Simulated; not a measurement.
# Zr2Pd6B6, r2SCAN: a self-consistent calculation at fixed positions

Program: an electronic-structure code (development build), plane waves with its own PAW datasets. The cell is disordered. It was generated, and needn't be a real material.

## Input

Lengths are in Å, energies in eV and positions fractional. Keys for the starting density, mixing and convergence are left out.

```yaml
crystal:
  lattice:
    - [5.712799, -0.056729, 0.224357]
    - [-0.273014, 5.656375, -0.228913]
    - [-0.517545, 0.204165, 5.029828]
  atoms:
    - { symbol: Zr, position: [0.879285, 0.874031, 0.299382] }
    - { symbol: Zr, position: [0.424772, 0.088306, 0.447904] }
    - { symbol: Pd, position: [0.470227, 0.58133, 0.240404] }
    - { symbol: Pd, position: [0.995256, 0.09601, 0.756075] }
    - { symbol: Pd, position: [0.655493, 0.258866, 0.943091] }
    - { symbol: Pd, position: [0.369718, 0.49336, 0.695638] }
    - { symbol: Pd, position: [0.831931, 0.330786, 0.39043] }
    - { symbol: Pd, position: [0.733761, 0.739093, 0.769888] }
    - { symbol: B, position: [0.150716, 0.78261, 0.646944] }
    - { symbol: B, position: [0.003456, 0.50402, 0.723658] }
    - { symbol: B, position: [0.309737, 0.11994, 0.998656] }
    - { symbol: B, position: [0.529415, 0.907745, 0.040345] }
    - { symbol: B, position: [0.919029, 0.532533, 0.054792] }
    - { symbol: B, position: [0.169931, 0.804415, 0.008843] }
kpoints:
  mp_grid: { grid: [3, 3, 4], shift: [0.0, 0.0, 0.0] }
magnetization:
  spin_polarized: false
scf:
  occupations: { method: fermi_dirac, width: 0.0316 }
  lower_state_search: "off"
hamiltonian:
  pseudopotentials: { kind: paw }
  xc: r2scan
basis:
  ecutwfc: 500
```

## Result

- Free energy: -51240.5698 eV per cell, -3660.0407 eV per atom (its zero depends on the PAW datasets)
- Energy extrapolated to zero smearing: -51240.5572 eV per cell
- Valence electrons: 150
- k-points at the start of the run: 19
- Spin: not polarised

Electrons near each atom are the smooth valence density's integral over a sphere (radii in Å: Zr 1.40, Pd 1.40, B 1.15). The spheres may overlap, only waves up to 11 Å⁻¹ are summed, and the values aren't ionic charges.

| Atom | Electrons |
|---|---|
| Zr 1 | 10.48 |
| Zr 2 | 10.17 |
| Pd 3 | 17.62 |
| Pd 4 | 18.04 |
| Pd 5 | 18.04 |
| Pd 6 | 17.88 |
| Pd 7 | 17.91 |
| Pd 8 | 18.02 |
| B 9 | 3.22 |
| B 10 | 3.27 |
| B 11 | 3.07 |
| B 12 | 3.24 |
| B 13 | 3.13 |
| B 14 | 2.95 |

Long-wave Fourier components of the smooth valence density, as its integral over the cell times exp(-iG·r), in electrons:

| h k l | d, Å | Re | Im |
|---|---|---|---|
| 1 0 0 | 5.696 | -10.9 | 26.0 |
| 0 1 0 | 5.657 | -11.0 | -9.01 |
| 0 0 1 | 5.050 | -3.46 | 16.1 |
| 1 -1 0 | 4.139 | 18.1 | 7.64 |
| 1 0 -1 | 3.904 | -8.15 | -2.68 |
| 1 1 0 | 3.900 | 28.0 | -1.01 |
| 0 1 1 | 3.770 | 4.24 | 5.99 |
| 0 1 -1 | 3.765 | 1.30 | -3.64 |
| 1 0 1 | 3.665 | -4.06 | 15.8 |
| 1 -1 -1 | 3.277 | 5.83 | -24.6 |
| 1 1 -1 | 3.152 | 11.7 | 9.59 |
| 1 -1 1 | 3.130 | -6.90 | 12.8 |
| 1 1 1 | 3.025 | -2.99 | 2.08 |
| 2 0 0 | 2.848 | 4.63 | 21.8 |

This state isn't known to be the ground state.
